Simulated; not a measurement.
# Ca4Au4Pb2, a composed functional: a self-consistent calculation at fixed positions

Program: an electronic-structure code (development build), plane waves with its own PAW datasets. The cell is strained, with displaced atoms. It was generated, and needn't be a real material.

## Input

Lengths are in Å, energies in eV and positions fractional. Keys for the starting density, mixing and convergence are left out.

```yaml
crystal:
  lattice:
    - [8.147509, 0.037835, 0.106026]
    - [0.037835, 8.178137, -0.219259]
    - [0.050459, -0.104349, 4.011713]
  atoms:
    - { symbol: Ca, position: [0.1856, 0.686511, 0.521581] }
    - { symbol: Ca, position: [0.316078, 0.172618, 0.464035] }
    - { symbol: Ca, position: [0.83365, 0.32549, 0.523412] }
    - { symbol: Ca, position: [0.667675, 0.835004, 0.504664] }
    - { symbol: Au, position: [0.618858, 0.119494, 0.993193] }
    - { symbol: Au, position: [0.890154, 0.605321, 0.96958] }
    - { symbol: Au, position: [0.373311, 0.863161, 0.973308] }
    - { symbol: Au, position: [0.136323, 0.386059, 0.973139] }
    - { symbol: Pb, position: [0.979066, 0.010175, 0.01736] }
    - { symbol: Pb, position: [0.504543, 0.492371, 0.009407] }
kpoints:
  mp_grid: { grid: [1, 1, 3], shift: [0, 0, 0] }
magnetization:
  spin_polarized: false
scf:
  occupations: { method: methfessel_paxton, width: 0.0845 }
hamiltonian:
  pseudopotentials: { kind: paw }
  xc:
    exchange: pbe
    correlation: pbe
    exx: { coeff: 0.22, omega: 0.302 }
basis:
  ecutwfc: 420
```

## Result

The hybrid ran on the mesh above. Its free energy and density were then corrected to a 3×3×5 mesh, by adding the change that a PBE run showed between the two meshes.

- Free energy: -83703.3449 eV per cell, -8370.3345 eV per atom (its zero depends on the PAW datasets)
- Valence electrons: 144
- k-points at the start of the run: 2
- Spin: not polarised

Electrons near each atom are the smooth valence density's integral over a sphere (radii in Å: Ca 1.40, Au 1.40, Pb 1.40). The spheres may overlap, only waves up to 11 Å⁻¹ are summed, and the values aren't ionic charges.

| Atom | Electrons |
|---|---|
| Ca 1 | 8.41 |
| Ca 2 | 8.37 |
| Ca 3 | 8.39 |
| Ca 4 | 8.36 |
| Au 5 | 17.86 |
| Au 6 | 17.87 |
| Au 7 | 17.88 |
| Au 8 | 17.88 |
| Pb 9 | 11.99 |
| Pb 10 | 11.97 |

Long-wave Fourier components of the smooth valence density, as its integral over the cell times exp(-iG·r), in electrons:

| h k l | d, Å | Re | Im |
|---|---|---|---|
| 0 1 0 | 8.169 | -1.66 | -0.75 |
| 1 0 0 | 8.145 | -0.24 | -1.62 |
| 1 1 0 | 5.798 | -15.9 | 1.44 |
| 1 -1 0 | 5.739 | -21.0 | 3.80 |
| 0 2 0 | 4.085 | 7.67 | 0.87 |
| 2 0 0 | 4.073 | 4.19 | 2.08 |
| 0 0 1 | 4.006 | 49.1 | 7.23 |
| 0 1 -1 | 3.675 | 0.10 | 2.78 |
| 1 2 0 | 3.666 | 22.9 | 3.17 |
| 2 1 0 | 3.660 | -19.1 | 0.75 |
| 1 -2 0 | 3.636 | -15.3 | 8.36 |
| 1 0 1 | 3.633 | -0.43 | 2.28 |
| 2 -1 0 | 3.630 | 17.5 | -0.65 |
| 1 0 -1 | 3.559 | -0.34 | -2.39 |

This state isn't known to be the ground state.
